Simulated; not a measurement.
# SrCl2, r2SCAN: a self-consistent calculation at fixed positions

Program: an electronic-structure code (development build), plane waves with its own PAW datasets. The cell is a known structure type with other elements put in, then strained and with its atoms displaced. It was generated, and needn't be a real material.

## Input

Lengths are in Å, energies in eV and positions fractional. Keys for the starting density, mixing and convergence are left out.

```yaml
crystal:
  lattice:
    - [1.984257, 3.42024, -0.077383]
    - [-1.997036, 3.427618, -0.092929]
    - [0.024869, -0.1573, 6.327895]
  atoms:
    - { symbol: Sr, position: [0.994364, 0.03197, 0.006919] }
    - { symbol: Cl, position: [0.340571, 0.334937, 0.257495] }
    - { symbol: Cl, position: [0.705064, 0.63546, 0.770652] }
kpoints:
  mp_grid: { grid: [5, 5, 3], shift: [0.5, 0.5, 0.5] }
magnetization:
  spin_polarized: false
scf:
  occupations: { method: fermi_dirac }
  lower_state_search: "off"
hamiltonian:
  pseudopotentials: { kind: paw }
  xc: r2scan
basis:
  ecutwfc: 500
```

## Result

- Free energy: -5729.8942 eV per cell, -1909.9647 eV per atom (its zero depends on the PAW datasets)
- Energy extrapolated to zero smearing: -5729.8942 eV per cell
- Valence electrons: 24
- k-points at the start of the run: 38
- Spin: not polarised

Electrons near each atom are the smooth valence density's integral over a sphere (radii in Å: Sr 1.40, Cl 1.28). The spheres may overlap, only waves up to 11 Å⁻¹ are summed, and the values aren't ionic charges.

| Atom | Electrons |
|---|---|
| Sr 1 | 8.16 |
| Cl 2 | 6.30 |
| Cl 3 | 6.32 |

Long-wave Fourier components of the smooth valence density, as its integral over the cell times exp(-iG·r), in electrons:

| h k l | d, Å | Re | Im |
|---|---|---|---|
| 0 0 1 | 6.322 | 8.41 | -0.41 |
| 0 1 0 | 3.446 | 0.34 | -1.54 |
| 1 0 0 | 3.436 | 1.93 | 0.70 |
| 1 1 0 | 3.421 | 1.10 | -0.68 |
| 0 0 2 | 3.161 | -2.48 | 0.90 |
| 1 1 -1 | 3.073 | -1.81 | -0.84 |
| 0 1 -1 | 3.067 | 10.4 | 0.29 |
| 1 0 -1 | 3.042 | 11.2 | 0.02 |
| 1 0 1 | 2.996 | -1.77 | 1.49 |
| 0 1 1 | 2.986 | -1.44 | -1.17 |
| 1 1 1 | 2.948 | 10.3 | -1.75 |
| 1 1 -2 | 2.381 | 5.13 | -0.03 |
| 0 1 -2 | 2.367 | 6.36 | 0.48 |
| 1 0 -2 | 2.348 | 5.66 | 0.46 |

This state isn't known to be the ground state.
